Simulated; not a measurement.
# Li2Br4Rb2, PBE: a self-consistent calculation at fixed positions

Program: an electronic-structure code (development build), plane waves with its own PAW datasets. The cell is strained, with displaced atoms. It was generated, and needn't be a real material.

## Input

Lengths are in Å, energies in eV and positions fractional. Keys for the starting density, mixing and convergence are left out.

```yaml
crystal:
  lattice:
    - [-0.019449, 4.305538, 0.014805]
    - [7.384752, -2.186461, 0.020541]
    - [-0.028291, -0.025966, -7.760717]
  atoms:
    - { symbol: Li, position: [0.123843, 0.197757, 0.262949] }
    - { symbol: Li, position: [0.84303, 0.790619, 0.754257] }
    - { symbol: Br, position: [0.015577, 0.991464, 0.993645] }
    - { symbol: Br, position: [0.027314, 0.997524, 0.493452] }
    - { symbol: Br, position: [0.307955, 0.633957, 0.782018] }
    - { symbol: Br, position: [0.739138, 0.409957, 0.253987] }
    - { symbol: Rb, position: [0.586078, 0.264605, 0.770327] }
    - { symbol: Rb, position: [0.394813, 0.720533, 0.240346] }
kpoints:
  mp_grid: { grid: [5, 3, 3], shift: [0.0, 0.0, 0.0] }
magnetization:
  spin_polarized: false
scf:
  occupations: { method: fermi_dirac }
  lower_state_search: "off"
hamiltonian:
  pseudopotentials: { kind: paw }
  xc: pbe
basis:
  ecutwfc: 420
```

## Result

- Free energy: -18089.7206 eV per cell, -2261.2151 eV per atom (its zero depends on the PAW datasets)
- Energy extrapolated to zero smearing: -18089.7206 eV per cell
- Valence electrons: 52
- k-points at the start of the run: 23
- Spin: not polarised

Electrons near each atom are the smooth valence density's integral over a sphere (radii in Å: Li 1.40, Br 1.40, Rb 1.40). The spheres may overlap, only waves up to 11 Å⁻¹ are summed, and the values aren't ionic charges.

| Atom | Electrons |
|---|---|
| Li 1 | 2.75 |
| Li 2 | 2.95 |
| Br 3 | 6.15 |
| Br 4 | 6.15 |
| Br 5 | 6.14 |
| Br 6 | 6.13 |
| Rb 7 | 7.45 |
| Rb 8 | 7.48 |

Long-wave Fourier components of the smooth valence density, as its integral over the cell times exp(-iG·r), in electrons:

| h k l | d, Å | Re | Im |
|---|---|---|---|
| 0 0 1 | 7.760 | 2.41 | -0.19 |
| 0 1 0 | 7.375 | 2.44 | 1.71 |
| 0 1 -1 | 5.366 | -2.62 | -0.61 |
| 0 1 1 | 5.326 | 0.97 | 2.39 |
| 1 -1 0 | 4.143 | 3.43 | -1.26 |
| 1 0 0 | 4.123 | 0.23 | -1.20 |
| 0 0 2 | 3.880 | -14.4 | 3.74 |
| 0 2 0 | 3.687 | -4.09 | -1.01 |
| 1 -1 -1 | 3.662 | -4.63 | 0.14 |
| 1 0 -1 | 3.654 | 0.19 | 1.54 |
| 1 -1 1 | 3.648 | 3.03 | 0.90 |
| 1 0 1 | 3.628 | -2.47 | -1.98 |
| 0 1 -2 | 3.445 | 11.8 | -0.10 |
| 0 1 2 | 3.423 | 13.7 | -0.81 |

This state isn't known to be the ground state.
